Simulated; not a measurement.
# Ti2Ge2Lu2, PBE: a self-consistent calculation at fixed positions

Program: an electronic-structure code (development build), plane waves with its own PAW datasets. The cell is a known structure type with other elements put in, then strained and with its atoms displaced. It was generated, and needn't be a real material.

## Input

Lengths are in Å, energies in eV and positions fractional. Keys for the starting density, mixing and convergence are left out.

```yaml
crystal:
  lattice:
    - [4.088757, -0.033438, 0.000576]
    - [-0.033438, 3.905171, 0.003822]
    - [0.001089, 0.007224, 7.573405]
  atoms:
    - { symbol: Ti, position: [0.743836, 0.23466, 0.987046] }
    - { symbol: Ti, position: [0.236346, 0.772207, 0.984596] }
    - { symbol: Ge, position: [0.252403, 0.22117, 0.239127] }
    - { symbol: Ge, position: [0.738594, 0.754909, 0.751607] }
    - { symbol: Lu, position: [0.243609, 0.272392, 0.644253] }
    - { symbol: Lu, position: [0.761721, 0.765066, 0.349426] }
kpoints:
  mp_grid: { grid: [5, 5, 3], shift: [0.0, 0.5, 0.0] }
magnetization:
  spin_polarized: false
scf:
  occupations: { method: cold, width: 0.0149 }
  lower_state_search: "off"
hamiltonian:
  pseudopotentials: { kind: paw }
  xc: pbe
basis:
  ecutwfc: 420
```

## Result

- Free energy: -43057.9524 eV per cell, -7176.3254 eV per atom (its zero depends on the PAW datasets)
- Energy extrapolated to zero smearing: -43057.9524 eV per cell
- Valence electrons: 102
- k-points at the start of the run: 38
- Spin: not polarised

Electrons near each atom are the smooth valence density's integral over a sphere (radii in Å: Ti 1.40, Ge 1.40, Lu 1.40). The spheres may overlap, only waves up to 11 Å⁻¹ are summed, and the values aren't ionic charges.

| Atom | Electrons |
|---|---|
| Ti 1 | 10.97 |
| Ti 2 | 10.98 |
| Ge 3 | 13.18 |
| Ge 4 | 13.26 |
| Lu 5 | 22.87 |
| Lu 6 | 22.88 |

Long-wave Fourier components of the smooth valence density, as its integral over the cell times exp(-iG·r), in electrons:

| h k l | d, Å | Re | Im |
|---|---|---|---|
| 0 0 1 | 7.573 | -5.02 | 1.43 |
| 1 0 0 | 4.088 | 1.72 | -0.05 |
| 0 1 0 | 3.905 | 3.55 | 0.22 |
| 0 0 2 | 3.787 | -15.7 | 1.37 |
| 1 0 1 | 3.598 | 8.02 | -1.06 |
| 1 0 -1 | 3.597 | -9.82 | 1.13 |
| 0 1 1 | 3.473 | 11.2 | -5.02 |
| 0 1 -1 | 3.468 | -5.92 | 4.77 |
| 1 -1 0 | 2.848 | 37.9 | 1.30 |
| 1 1 0 | 2.800 | -37.5 | 3.02 |
| 1 0 2 | 2.779 | -31.9 | -0.63 |
| 1 0 -2 | 2.778 | 33.1 | -1.83 |
| 0 1 2 | 2.721 | -32.5 | 2.19 |
| 0 1 -2 | 2.716 | 31.9 | -5.24 |

This state isn't known to be the ground state.
